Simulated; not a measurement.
# GdScPb6, PBE: a self-consistent calculation at fixed positions

Program: an electronic-structure code (development build), plane waves with its own PAW datasets. The cell is a crystal's, with a point defect. It was generated, and needn't be a real material.

## Input

Lengths are in Å, energies in eV and positions fractional. Keys for the starting density, mixing and convergence are left out.

```yaml
crystal:
  lattice:
    - [4.832694, 0.005192, -4.820474]
    - [0.0054, 4.821869, 0.000208]
    - [4.836271, 0.005609, 4.824051]
  atoms:
    - { symbol: Gd, position: [0.00439, 0.96448, 0.004069] }
    - { symbol: Sc, position: [0.506156, 0.029028, 0.513511] }
    - { symbol: Pb, position: [0.237621, 0.494198, 0.727304] }
    - { symbol: Pb, position: [0.756978, 0.527479, 0.253838] }
    - { symbol: Pb, position: [0.026094, 0.994106, 0.516782] }
    - { symbol: Pb, position: [0.485553, 0.996444, 0.008995] }
    - { symbol: Pb, position: [0.244626, 0.471416, 0.27689] }
    - { symbol: Pb, position: [0.747642, 0.51969, 0.732894] }
kpoints:
  mp_grid: { grid: [3, 4, 3], shift: [0.0, 0.5, 0.0] }
magnetization:
  spin_polarized: false
scf:
  occupations: { method: fermi_dirac }
  lower_state_search: "off"
hamiltonian:
  pseudopotentials: { kind: paw }
  xc: pbe
basis:
  ecutwfc: 420
```

## Result

- Free energy: -82901.3490 eV per cell, -10362.6686 eV per atom (its zero depends on the PAW datasets)
- Energy extrapolated to zero smearing: -82900.8815 eV per cell
- Valence electrons: 113
- k-points at the start of the run: 18
- Spin: not polarised

Electrons near each atom are the smooth valence density's integral over a sphere (radii in Å: Gd 1.40, Sc 1.40, Pb 1.40). The spheres may overlap, only waves up to 11 Å⁻¹ are summed, and the values aren't ionic charges.

| Atom | Electrons |
|---|---|
| Gd 1 | 15.85 |
| Sc 2 | 9.35 |
| Pb 3 | 12.10 |
| Pb 4 | 12.05 |
| Pb 5 | 12.10 |
| Pb 6 | 12.02 |
| Pb 7 | 12.08 |
| Pb 8 | 12.05 |

Long-wave Fourier components of the smooth valence density, as its integral over the cell times exp(-iG·r), in electrons:

| h k l | d, Å | Re | Im |
|---|---|---|---|
| 0 0 1 | 6.831 | 0.98 | 0.98 |
| 1 0 0 | 6.826 | 7.84 | -3.11 |
| 1 0 1 | 4.835 | 1.46 | 2.42 |
| 1 0 -1 | 4.822 | 1.15 | 1.48 |
| 0 1 0 | 4.822 | 1.18 | 3.08 |
| 0 1 1 | 3.942 | 8.45 | 4.88 |
| 1 1 0 | 3.941 | -1.06 | 1.95 |
| 0 1 -1 | 3.936 | 9.83 | 3.71 |
| 1 -1 0 | 3.936 | 8.16 | -6.79 |
| 1 1 1 | 3.418 | 1.78 | 1.59 |
| 0 0 2 | 3.415 | 2.16 | -5.45 |
| 2 0 0 | 3.413 | 1.03 | -3.76 |
| 1 -1 1 | 3.410 | 0.98 | -3.30 |
| 1 -1 -1 | 3.410 | 1.01 | -1.30 |

This state isn't known to be the ground state.
